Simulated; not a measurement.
# Bi2TlO4Lu, r2SCAN: a self-consistent calculation at fixed positions

Program: an electronic-structure code (development build), plane waves with its own PAW datasets. The cell is a known structure type with other elements put in, at an estimated volume. It was generated, and needn't be a real material.

## Input

Lengths are in Å, energies in eV and positions fractional. Keys for the starting density, mixing and convergence are left out.

```yaml
crystal:
  lattice:
    - [3.809784, 0.0, 0.0]
    - [0.0, 3.809784, 0.0]
    - [0.0, 0.0, 9.392371]
  atoms:
    - { symbol: Bi, position: [0.5, 0.5, 0.7428] }
    - { symbol: Bi, position: [0.5, 0.5, 0.2572] }
    - { symbol: Tl, position: [0.0, 0.0, 0.5] }
    - { symbol: O, position: [0.5, 0.0, 0.86] }
    - { symbol: O, position: [0.0, 0.5, 0.86] }
    - { symbol: O, position: [0.5, 0.0, 0.14] }
    - { symbol: O, position: [0.0, 0.5, 0.14] }
    - { symbol: Lu, position: [0.0, 0.0, 0.0] }
kpoints:
  mp_grid: { grid: [5, 5, 2], shift: [0.0, 0.0, 0.5] }
magnetization:
  spin_polarized: false
scf:
  occupations: { method: fermi_dirac, width: 0.0123 }
  lower_state_search: "off"
hamiltonian:
  pseudopotentials: { kind: paw }
  xc: r2scan
basis:
  ecutwfc: 500
```

## Result

- Free energy: -53301.9082 eV per cell, -6662.7385 eV per atom (its zero depends on the PAW datasets)
- Energy extrapolated to zero smearing: -53301.9055 eV per cell
- Valence electrons: 92
- k-points at the start of the run: 6
- Spin: not polarised

Electrons near each atom are the smooth valence density's integral over a sphere (radii in Å: Bi 1.40, Tl 1.40, O 0.95, Lu 1.40). The spheres may overlap, only waves up to 11 Å⁻¹ are summed, and the values aren't ionic charges.

| Atom | Electrons |
|---|---|
| Bi 1 | 12.83 |
| Bi 2 | 12.83 |
| Tl 3 | 11.29 |
| O 4 | 5.77 |
| O 5 | 5.77 |
| O 6 | 5.77 |
| O 7 | 5.77 |
| Lu 8 | 23.01 |

Long-wave Fourier components of the smooth valence density, as its integral over the cell times exp(-iG·r), in electrons:

| h k l | d, Å | Re | Im |
|---|---|---|---|
| 0 0 1 | 9.392 | 25.4 | 0.00 |
| 0 0 2 | 4.696 | 4.66 | 0.00 |
| 0 1 0 | 3.810 | 8.64 | 0.00 |
| 1 0 0 | 3.810 | 8.64 | 0.00 |
| 0 1 1 | 3.530 | 11.7 | 0.00 |
| 0 1 -1 | 3.530 | 11.7 | 0.00 |
| 1 0 1 | 3.530 | 11.7 | 0.00 |
| 1 0 -1 | 3.530 | 11.7 | 0.00 |
| 0 0 3 | 3.131 | -3.58 | 0.00 |
| 0 1 2 | 2.959 | 39.3 | 0.00 |
| 0 1 -2 | 2.959 | 39.3 | 0.00 |
| 1 0 2 | 2.959 | 39.3 | 0.00 |
| 1 0 -2 | 2.959 | 39.3 | 0.00 |
| 1 1 0 | 2.694 | 19.1 | 0.00 |

This state isn't known to be the ground state.
